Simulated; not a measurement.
# O8Rh2Sn2, PBE with spin-orbit coupling: a self-consistent calculation at fixed positions

Program: an electronic-structure code (development build), plane waves with its own PAW datasets. The cell is a known structure type with other elements put in, then strained and with its atoms displaced. It was generated, and needn't be a real material.

## Input

Lengths are in Å, energies in eV and positions fractional. Keys for the starting density, mixing and convergence are left out.

```yaml
crystal:
  lattice:
    - [4.705304, -0.009374, 0.001625]
    - [-0.011208, 5.662989, 0.006267]
    - [-0.123208, 0.005844, 5.021523]
  atoms:
    - { symbol: O, position: [0.218437, 0.118839, 0.622637] }
    - { symbol: O, position: [0.796802, 0.115062, 0.938791] }
    - { symbol: O, position: [0.722511, 0.903279, 0.418515] }
    - { symbol: O, position: [0.24506, 0.82219, 0.049106] }
    - { symbol: O, position: [0.282854, 0.407118, 0.052923] }
    - { symbol: O, position: [0.717783, 0.405265, 0.38451] }
    - { symbol: O, position: [0.7294, 0.570454, 0.962305] }
    - { symbol: O, position: [0.205499, 0.63383, 0.566284] }
    - { symbol: Rh, position: [0.555625, 0.670507, 0.212047] }
    - { symbol: Rh, position: [0.526315, 0.32197, 0.727237] }
    - { symbol: Sn, position: [0.977063, 0.158442, 0.247295] }
    - { symbol: Sn, position: [0.056133, 0.865771, 0.74886] }
kpoints:
  mp_grid: { grid: [4, 3, 4], shift: [0.5, 0.0, 0.0] }
magnetization:
  noncollinear: true
  spin_orbit: true
scf:
  occupations: { method: gaussian, width: 0.018 }
hamiltonian:
  pseudopotentials: { kind: paw_fr }
  xc: pbe
basis:
  ecutwfc: 420
```

## Result

- Free energy: -29385.0700 eV per cell, -2448.7558 eV per atom (its zero depends on the PAW datasets)
- Energy extrapolated to zero smearing: -29385.0693 eV per cell
- Valence electrons: 110
- k-points at the start of the run: 24
- Spin: spinor wavefunctions, with every site's spin moment under 0.01 μB

Electrons near each atom are the smooth valence density's integral over a sphere (radii in Å: O 0.95, Rh 1.40, Sn 1.40). The spheres may overlap, only waves up to 11 Å⁻¹ are summed, and the values aren't ionic charges.

| Atom | Electrons |
|---|---|
| O 1 | 5.92 |
| O 2 | 5.89 |
| O 3 | 5.75 |
| O 4 | 5.91 |
| O 5 | 5.57 |
| O 6 | 5.77 |
| O 7 | 5.91 |
| O 8 | 5.74 |
| Rh 9 | 17.89 |
| Rh 10 | 16.50 |
| Sn 11 | 13.01 |
| Sn 12 | 14.15 |

Long-wave Fourier components of the smooth valence density, as its integral over the cell times exp(-iG·r), in electrons:

| h k l | d, Å | Re | Im |
|---|---|---|---|
| 0 1 0 | 5.663 | -2.13 | -0.33 |
| 0 0 1 | 5.022 | 4.30 | -0.02 |
| 1 0 0 | 4.704 | -5.13 | 4.51 |
| 0 1 1 | 3.761 | 4.67 | 7.67 |
| 0 1 -1 | 3.753 | -11.2 | -1.29 |
| 1 -1 0 | 3.625 | 18.9 | -3.08 |
| 1 1 0 | 3.611 | 28.3 | -3.92 |
| 1 0 -1 | 3.475 | -12.6 | -1.12 |
| 1 0 1 | 3.392 | 9.62 | 2.21 |
| 1 -1 -1 | 2.968 | -29.2 | 8.00 |
| 1 1 -1 | 2.956 | 30.4 | -10.1 |
| 1 -1 1 | 2.912 | 32.6 | 0.13 |
| 1 1 1 | 2.908 | -22.3 | 0.80 |
| 0 2 0 | 2.832 | -10.4 | -0.78 |

A later search on this cell and these settings reached a state 3.7 meV per atom lower, so the state above isn't the ground state.
